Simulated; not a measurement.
# SrSn2P2, a composed functional: a self-consistent calculation at fixed positions

Program: an electronic-structure code (development build), plane waves with its own PAW datasets. The cell is a known structure type with other elements put in, at an estimated volume, with no exact symmetry. It was generated, and needn't be a real material.

## Input

Lengths are in Å, energies in eV and positions fractional. Keys for the starting density, mixing and convergence are left out.

```yaml
crystal:
  lattice:
    - [2.10610318, 3.57233039, 0.00730054]
    - [-2.05233634, 3.54128799, -0.01538155]
    - [0.03014295, -2.38109345, 8.66193328]
  atoms:
    - { symbol: Sr, position: [0.983891, 0.026315, 0.985717] }
    - { symbol: Sn, position: [0.220025, 0.20106, 0.622962] }
    - { symbol: Sn, position: [0.790972, 0.787509, 0.380345] }
    - { symbol: P, position: [0.403174, 0.386122, 0.224633] }
    - { symbol: P, position: [0.583254, 0.592871, 0.754257] }
kpoints:
  mp_grid: { grid: [5, 5, 2], shift: [0.0, 0.5, 0.5] }
magnetization:
  spin_polarized: false
scf:
  occupations: { method: fermi_dirac }
  lower_state_search: "off"
hamiltonian:
  pseudopotentials: { kind: paw }
  xc: { exchange: b88, correlation: pbe }
basis:
  ecutwfc: 420
```

## Result

- Free energy: -17165.9667 eV per cell, -3433.1933 eV per atom (its zero depends on the PAW datasets)
- Energy extrapolated to zero smearing: -17165.9604 eV per cell
- Valence electrons: 48
- k-points at the start of the run: 25
- Spin: not polarised

Electrons near each atom are the smooth valence density's integral over a sphere (radii in Å: Sr 1.40, Sn 1.40, P 1.39). The spheres may overlap, only waves up to 11 Å⁻¹ are summed, and the values aren't ionic charges.

| Atom | Electrons |
|---|---|
| Sr 1 | 8.05 |
| Sn 2 | 12.26 |
| Sn 3 | 12.17 |
| P 4 | 4.43 |
| P 5 | 4.54 |

Long-wave Fourier components of the smooth valence density, as its integral over the cell times exp(-iG·r), in electrons:

| h k l | d, Å | Re | Im |
|---|---|---|---|
| 0 0 1 | 8.659 | -9.06 | 1.02 |
| 0 0 2 | 4.329 | 1.34 | 0.32 |
| 1 0 0 | 3.583 | 5.39 | 0.23 |
| 0 1 0 | 3.528 | 6.43 | -1.00 |
| 1 1 -1 | 3.525 | 6.68 | -0.97 |
| 1 0 -1 | 3.474 | -7.60 | 0.39 |
| 0 1 -1 | 3.448 | -7.85 | -2.05 |
| 1 1 0 | 3.428 | -8.97 | -0.23 |
| 1 0 1 | 3.169 | 11.0 | 0.28 |
| 1 1 -2 | 3.123 | 9.83 | -0.97 |
| 0 1 1 | 3.112 | 9.95 | -0.53 |
| 0 1 -2 | 2.955 | 23.1 | -0.86 |
| 1 0 -2 | 2.955 | 23.6 | -0.86 |
| 1 1 1 | 2.931 | 23.2 | 0.57 |

This state isn't known to be the ground state.
